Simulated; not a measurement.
# ErIn, r2SCAN: a self-consistent calculation at fixed positions

Program: an electronic-structure code (development build), plane waves with its own PAW datasets. The cell is a known structure type with other elements put in, then strained and with its atoms displaced. It was generated, and needn't be a real material.

## Input

Lengths are in Å, energies in eV and positions fractional. Keys for the starting density, mixing and convergence are left out.

```yaml
crystal:
  lattice:
    - [3.886291, 0.016094, -0.016222]
    - [0.016094, 3.689141, -0.000643]
    - [-0.015418, -0.000611, 3.593649]
  atoms:
    - { symbol: Er, position: [0.053953, 0.009751, 0.027455], spin: 3.0 }
    - { symbol: In, position: [0.489152, 0.491897, 0.531867], spin: 0.0 }
kpoints:
  mp_grid: { grid: [5, 5, 5], shift: [0.5, 0.0, 0.0] }
magnetization:
  spin_polarized: true
scf:
  occupations: { method: gaussian, width: 0.0765 }
hamiltonian:
  pseudopotentials: { kind: paw }
  xc: r2scan
basis:
  ecutwfc: 500
```

## Result

- Free energy: -17712.4222 eV per cell, -8856.2111 eV per atom (its zero depends on the PAW datasets)
- Energy extrapolated to zero smearing: -17712.4194 eV per cell
- Valence electrons: 35
- k-points at the start of the run: 63
- Spin: collinear
- Total spin moment of the cell: about 3.0 μB

Electrons near each atom are the smooth valence density's integral over a sphere (radii in Å: Er 1.40, In 1.40). The spheres may overlap, only waves up to 11 Å⁻¹ are summed, and the values aren't ionic charges. The spin moments are the program's own, from other spheres that don't overlap.

| Atom | Electrons | Spin moment, μB |
|---|---|---|
| Er 1 | 19.84 | 2.92 |
| In 2 | 11.58 | -0.01 |

Long-wave Fourier components of the smooth valence density, as its integral over the cell times exp(-iG·r), in electrons:

| h k l | d, Å | Re | Im |
|---|---|---|---|
| 1 0 0 | 3.886 | 6.44 | -6.19 |
| 0 1 0 | 3.689 | 7.24 | -1.45 |
| 0 0 1 | 3.594 | 7.12 | -0.99 |
| 1 1 0 | 2.687 | 19.0 | -4.36 |
| 1 -1 0 | 2.664 | 19.4 | -3.50 |
| 1 0 -1 | 2.650 | 19.4 | -0.39 |
| 1 0 1 | 2.627 | 18.0 | -7.25 |
| 0 1 -1 | 2.575 | 19.1 | 3.04 |
| 0 1 1 | 2.574 | 18.9 | -3.94 |
| 1 1 -1 | 2.158 | 5.87 | -4.12 |
| 1 -1 -1 | 2.146 | 5.92 | -2.26 |
| 1 1 1 | 2.146 | 4.13 | -5.55 |
| 1 -1 1 | 2.135 | 4.84 | -3.83 |
| 2 0 0 | 1.943 | 12.2 | -5.57 |

This state isn't known to be the ground state. An open f shell has many self-consistent states, and a run often ends in a higher one.
